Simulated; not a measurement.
# BiF2, HSE06 with spin-orbit coupling: a self-consistent calculation at fixed positions

Program: an electronic-structure code (development build), plane waves with its own PAW datasets. The cell is a known structure type with other elements put in, then strained and with its atoms displaced. It was generated, and needn't be a real material.

## Input

Lengths are in Å, energies in eV and positions fractional. Keys for the starting density, mixing and convergence are left out.

```yaml
crystal:
  lattice:
    - [-0.090218, 2.866346, 2.874969]
    - [2.848367, -0.03486, 2.819611]
    - [2.809797, 2.772418, 0.00371]
  atoms:
    - { symbol: Bi, position: [0.005819, 0.997574, 0.05131] }
    - { symbol: F, position: [0.284394, 0.215631, 0.262194] }
    - { symbol: F, position: [0.74199, 0.706821, 0.836267] }
kpoints:
  mp_grid: { grid: [3, 3, 3], shift: [0, 0, 0] }
magnetization:
  noncollinear: true
  spin_orbit: true
scf:
  occupations: { method: fermi_dirac, width: 0.0431 }
hamiltonian:
  pseudopotentials: { kind: paw_fr }
  xc: hse06
basis:
  ecutwfc: 420
```

## Result

The hybrid ran on the mesh above. Its free energy and density were then corrected to a 5×6×6 mesh, by adding the change that a PBE run showed between the two meshes.

- Free energy: -14027.8495 eV per cell, -4675.9498 eV per atom (its zero depends on the PAW datasets)
- Valence electrons: 29
- k-points at the start of the run: 14
- Spin: spinor wavefunctions, with every site's spin moment under 0.01 μB

Electrons near each atom are the smooth valence density's integral over a sphere (radii in Å: Bi 1.40, F 0.96). The spheres may overlap, only waves up to 11 Å⁻¹ are summed, and the values aren't ionic charges.

| Atom | Electrons |
|---|---|
| Bi 1 | 12.63 |
| F 2 | 6.74 |
| F 3 | 6.74 |

Long-wave Fourier components of the smooth valence density, as its integral over the cell times exp(-iG·r), in electrons:

| h k l | d, Å | Re | Im |
|---|---|---|---|
| 1 0 0 | 3.385 | 7.31 | -0.20 |
| 0 1 0 | 3.299 | 8.34 | 0.09 |
| 1 1 1 | 3.246 | 7.25 | -2.73 |
| 0 0 1 | 3.240 | 10.6 | -3.49 |
| 0 1 1 | 2.872 | -3.32 | -1.56 |
| 1 1 0 | 2.845 | -2.98 | -1.83 |
| 1 0 1 | 2.834 | -2.87 | 1.45 |
| 1 -1 0 | 2.064 | 12.6 | -2.91 |
| 1 0 -1 | 2.039 | 11.9 | 3.02 |
| 2 1 1 | 2.028 | 12.2 | -3.57 |
| 1 2 1 | 2.004 | 12.3 | -0.67 |
| 0 1 -1 | 1.988 | 10.7 | 5.50 |
| 1 1 2 | 1.974 | 10.2 | -6.00 |
| 1 -1 -1 | 1.762 | 5.58 | 0.87 |

A later search on this cell and these settings reached a lower state, so the state above isn't the ground state.
